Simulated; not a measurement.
# Zr2In2Au4, a composed functional: a self-consistent calculation at fixed positions

Program: an electronic-structure code (development build), plane waves with its own PAW datasets. The cell is strained, with displaced atoms. It was generated, and needn't be a real material.

## Input

Lengths are in Å, energies in eV and positions fractional. Keys for the starting density, mixing and convergence are left out.

```yaml
crystal:
  lattice:
    - [-3.379188, 0.024466, 3.384424]
    - [3.430342, 0.015541, 3.435578]
    - [-0.008925, 6.543585, 0.040006]
  atoms:
    - { symbol: Zr, position: [0.962965, 0.025987, 0.504255] }
    - { symbol: Zr, position: [0.559114, 0.493507, 0.017914] }
    - { symbol: In, position: [0.986744, 0.03796, 0.011128] }
    - { symbol: In, position: [0.488804, 0.54974, 0.49723] }
    - { symbol: Au, position: [0.992156, 0.532868, 0.267503] }
    - { symbol: Au, position: [0.527843, 0.962016, 0.79707] }
    - { symbol: Au, position: [0.94045, 0.52515, 0.70947] }
    - { symbol: Au, position: [0.489543, 0.013329, 0.221818] }
kpoints:
  mp_grid: { grid: [4, 4, 3], shift: [0.5, 0.5, 0.0] }
magnetization:
  spin_polarized: false
scf:
  occupations: { method: fermi_dirac }
  lower_state_search: "off"
hamiltonian:
  pseudopotentials: { kind: paw }
  xc: { exchange: { b88: 0.43, rpw86: 0.57 }, correlation: lda }
basis:
  ecutwfc: 420
```

## Result

- Free energy: -73113.8605 eV per cell, -9139.2326 eV per atom (its zero depends on the PAW datasets)
- Energy extrapolated to zero smearing: -73113.8037 eV per cell
- Valence electrons: 126
- k-points at the start of the run: 24
- Spin: not polarised

Electrons near each atom are the smooth valence density's integral over a sphere (radii in Å: Zr 1.40, In 1.40, Au 1.40). The spheres may overlap, only waves up to 11 Å⁻¹ are summed, and the values aren't ionic charges.

| Atom | Electrons |
|---|---|
| Zr 1 | 10.05 |
| Zr 2 | 10.20 |
| In 3 | 11.69 |
| In 4 | 11.68 |
| Au 5 | 18.12 |
| Au 6 | 18.12 |
| Au 7 | 18.14 |
| Au 8 | 18.13 |

Long-wave Fourier components of the smooth valence density, as its integral over the cell times exp(-iG·r), in electrons:

| h k l | d, Å | Re | Im |
|---|---|---|---|
| 0 0 1 | 6.543 | 1.72 | -2.78 |
| 0 1 0 | 4.855 | 0.11 | 6.96 |
| 1 0 0 | 4.782 | -0.48 | 13.5 |
| 0 1 1 | 3.911 | 10.3 | -4.07 |
| 0 1 -1 | 3.887 | 17.8 | -4.29 |
| 1 0 1 | 3.880 | -14.7 | 1.40 |
| 1 0 -1 | 3.842 | -0.24 | 1.80 |
| 1 1 0 | 3.409 | -21.9 | -6.43 |
| 1 -1 0 | 3.405 | -20.3 | -0.95 |
| 0 0 2 | 3.272 | -16.7 | -3.42 |
| 1 1 1 | 3.039 | 3.37 | -1.88 |
| 1 -1 1 | 3.024 | -4.92 | -0.69 |
| 1 -1 -1 | 3.017 | 2.25 | -3.79 |
| 1 1 -1 | 3.009 | -6.42 | -1.14 |

This state isn't known to be the ground state.
